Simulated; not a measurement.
# Ba2S6Ta2, r2SCAN: a self-consistent calculation at fixed positions

Program: an electronic-structure code (development build), plane waves with its own PAW datasets. The cell is a slab in vacuum. It was generated, and needn't be a real material.

## Input

Lengths are in Å, energies in eV and positions fractional. Keys for the starting density, mixing and convergence are left out.

```yaml
crystal:
  lattice:
    - [6.79265, 0.0, 0.0]
    - [-0.004848, -5.513903, 0.0]
    - [0.0, 0.0, 13.010914]
  atoms:
    - { symbol: Ba, position: [0.5634, 0.730509, 0.114882] }
    - { symbol: Ba, position: [0.053432, 0.29147, 0.260912] }
    - { symbol: S, position: [0.29079, 0.253938, 0.041021] }
    - { symbol: S, position: [0.055833, 0.756203, 0.093693] }
    - { symbol: S, position: [0.80296, 0.295737, 0.029198] }
    - { symbol: S, position: [0.317989, 0.777114, 0.332844] }
    - { symbol: S, position: [0.571064, 0.229946, 0.254623] }
    - { symbol: S, position: [0.805424, 0.782067, 0.35055] }
    - { symbol: Ta, position: [0.565275, 0.01, 0.429176] }
    - { symbol: Ta, position: [0.576579, 0.543534, 0.423344] }
kpoints:
  mp_grid: { grid: [3, 3, 1], shift: [0.5, 0.5, 0.0] }
magnetization:
  spin_polarized: false
scf:
  occupations: { method: fermi_dirac }
  lower_state_search: "off"
hamiltonian:
  pseudopotentials: { kind: paw }
  xc: r2scan
total_charge: 2
basis:
  ecutwfc: 500
```

## Result

- Free energy: -37257.3292 eV per cell, -3725.7329 eV per atom (its zero depends on the PAW datasets)
- Energy extrapolated to zero smearing: -37257.1429 eV per cell
- Valence electrons: 80
- k-points at the start of the run: 5
- Spin: not polarised

Electrons near each atom are the smooth valence density's integral over a sphere (radii in Å: Ba 1.40, S 1.32, Ta 1.40). The spheres may overlap, only waves up to 11 Å⁻¹ are summed, and the values aren't ionic charges.

| Atom | Electrons |
|---|---|
| Ba 1 | 7.28 |
| Ba 2 | 7.27 |
| S 3 | 4.80 |
| S 4 | 4.86 |
| S 5 | 4.81 |
| S 6 | 5.34 |
| S 7 | 5.19 |
| S 8 | 5.57 |
| Ta 9 | 11.21 |
| Ta 10 | 11.19 |

Long-wave Fourier components of the smooth valence density, as its integral over the cell times exp(-iG·r), in electrons:

| h k l | d, Å | Re | Im |
|---|---|---|---|
| 0 0 1 | 13.011 | -5.99 | -47.1 |
| 1 0 0 | 6.793 | -19.3 | 10.3 |
| 0 0 2 | 6.505 | 7.68 | 11.7 |
| 1 0 1 | 6.021 | 20.3 | 0.81 |
| 1 0 -1 | 6.021 | 11.6 | -16.6 |
| 0 1 0 | 5.514 | -1.20 | 2.53 |
| 0 1 1 | 5.077 | -0.54 | -5.72 |
| 0 1 -1 | 5.077 | -5.63 | -6.80 |
| 1 0 2 | 4.698 | -16.6 | -6.13 |
| 1 0 -2 | 4.698 | -3.43 | 17.3 |
| 0 0 3 | 4.337 | 8.56 | -23.3 |
| 1 -1 0 | 4.283 | 0.04 | 3.92 |
| 1 1 0 | 4.279 | -3.77 | -5.68 |
| 0 1 2 | 4.206 | -2.19 | 4.56 |

This state isn't known to be the ground state.
